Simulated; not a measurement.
# Li2S2Rb2, PBE: a self-consistent calculation at fixed positions

Program: an electronic-structure code (development build), plane waves with its own PAW datasets. The cell is strained, with displaced atoms. It was generated, and needn't be a real material.

## Input

Lengths are in Å, energies in eV and positions fractional. Keys for the starting density, mixing and convergence are left out.

```yaml
crystal:
  lattice:
    - [4.448423, 0.015527, 0.010636]
    - [0.015527, 4.377173, -0.011338]
    - [0.017443, -0.018594, 7.230169]
  atoms:
    - { symbol: Li, position: [0.038852, 0.990184, 0.018196] }
    - { symbol: Li, position: [0.554412, 0.51655, 0.010608] }
    - { symbol: S, position: [0.041566, 0.536585, 0.149379] }
    - { symbol: S, position: [0.499076, 0.966, 0.830187] }
    - { symbol: Rb, position: [0.013231, 0.552793, 0.673378] }
    - { symbol: Rb, position: [0.422508, 0.961598, 0.328047] }
kpoints:
  mp_grid: { grid: [4, 4, 3], shift: [0.5, 0.0, 0.5] }
magnetization:
  spin_polarized: false
scf:
  occupations: { method: fermi_dirac }
  lower_state_search: "off"
hamiltonian:
  pseudopotentials: { kind: paw }
  xc: pbe
basis:
  ecutwfc: 420
```

## Result

- Free energy: -8754.5991 eV per cell, -1459.0998 eV per atom (its zero depends on the PAW datasets)
- Energy extrapolated to zero smearing: -8754.5991 eV per cell
- Valence electrons: 36
- k-points at the start of the run: 24
- Spin: not polarised

Electrons near each atom are the smooth valence density's integral over a sphere (radii in Å: Li 1.40, S 1.32, Rb 1.40). The spheres may overlap, only waves up to 11 Å⁻¹ are summed, and the values aren't ionic charges.

| Atom | Electrons |
|---|---|
| Li 1 | 3.01 |
| Li 2 | 2.92 |
| S 3 | 5.41 |
| S 4 | 5.33 |
| Rb 5 | 7.50 |
| Rb 6 | 7.52 |

Long-wave Fourier components of the smooth valence density, as the integral over the cell of the density times exp(-iG·r), in electrons:

| h k l | d, Å | Re | Im |
|---|---|---|---|
| 0 0 1 | 7.230 | 4.07 | -0.01 |
| 1 0 0 | 4.448 | 0.60 | -4.28 |
| 0 1 0 | 4.377 | 0.16 | 5.68 |
| 1 0 1 | 3.797 | -2.45 | 3.45 |
| 1 0 -1 | 3.780 | 2.73 | -1.47 |
| 0 1 -1 | 3.753 | -0.10 | 2.74 |
| 0 1 1 | 3.736 | -0.86 | -3.03 |
| 0 0 2 | 3.615 | -4.86 | -1.09 |
| 1 1 0 | 3.131 | -9.22 | -1.57 |
| 1 -1 0 | 3.109 | -10.6 | -2.47 |
| 1 1 -1 | 2.873 | 6.43 | 1.05 |
| 1 1 1 | 2.873 | 1.78 | -1.42 |
| 1 -1 1 | 2.864 | 4.01 | -0.20 |
| 1 -1 -1 | 2.849 | 4.98 | 0.63 |

This state isn't known to be the ground state.
